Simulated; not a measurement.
# AuSm, r2SCAN: a self-consistent calculation at fixed positions

Program: an electronic-structure code (development build), plane waves with its own PAW datasets. The cell is strained, with displaced atoms. It was generated, and needn't be a real material.

## Input

Lengths are in Å, energies in eV and positions fractional. Keys for the starting density, mixing and convergence are left out.

```yaml
crystal:
  lattice:
    - [3.60437, 0.014648, 0.044495]
    - [0.014648, 3.504388, -0.041528]
    - [0.044495, -0.041528, 3.638511]
  atoms:
    - { symbol: Au, position: [0.936423, 0.152102, 0.94913] }
    - { symbol: Sm, position: [0.542797, 0.463956, 0.475675] }
kpoints:
  mp_grid: { grid: [5, 5, 5], shift: [0.0, 0.0, 0.0] }
magnetization:
  spin_polarized: false
scf:
  occupations: { method: fermi_dirac, width: 0.0181 }
  lower_state_search: standard
hamiltonian:
  pseudopotentials: { kind: paw }
  xc: r2scan
basis:
  ecutwfc: 500
```

## Result

- Free energy: -21416.9298 eV per cell, -10708.4649 eV per atom (its zero depends on the PAW datasets)
- Energy extrapolated to zero smearing: -21416.9282 eV per cell
- Valence electrons: 35
- k-points at the start of the run: 63
- Spin: not polarised

Electrons near each atom are the smooth valence density's integral over a sphere (radii in Å: Au 1.40, Sm 1.40). The spheres may overlap, only waves up to 11 Å⁻¹ are summed, and the values aren't ionic charges.

| Atom | Electrons |
|---|---|
| Au 1 | 18.14 |
| Sm 2 | 14.00 |

Long-wave Fourier components of the smooth valence density, as its integral over the cell times exp(-iG·r), in electrons:

| h k l | d, Å | Re | Im |
|---|---|---|---|
| 0 0 1 | 3.637 | 2.82 | 2.72 |
| 1 0 0 | 3.603 | 2.65 | 8.00 |
| 0 1 0 | 3.504 | -2.09 | -13.1 |
| 1 0 1 | 2.592 | 14.9 | 5.81 |
| 0 1 -1 | 2.553 | 10.1 | -8.96 |
| 1 0 -1 | 2.529 | 16.4 | -2.14 |
| 1 1 0 | 2.523 | 15.5 | -5.47 |
| 1 -1 0 | 2.501 | 8.26 | 6.09 |
| 0 1 1 | 2.494 | 14.4 | -3.11 |
| 1 -1 1 | 2.094 | -6.13 | 9.33 |
| 1 1 1 | 2.073 | 1.72 | -2.35 |
| 1 1 -1 | 2.073 | -0.67 | -4.63 |
| 1 -1 -1 | 2.029 | -0.64 | 9.35 |
| 0 0 2 | 1.819 | 8.73 | 4.80 |

This state isn't known to be the ground state.
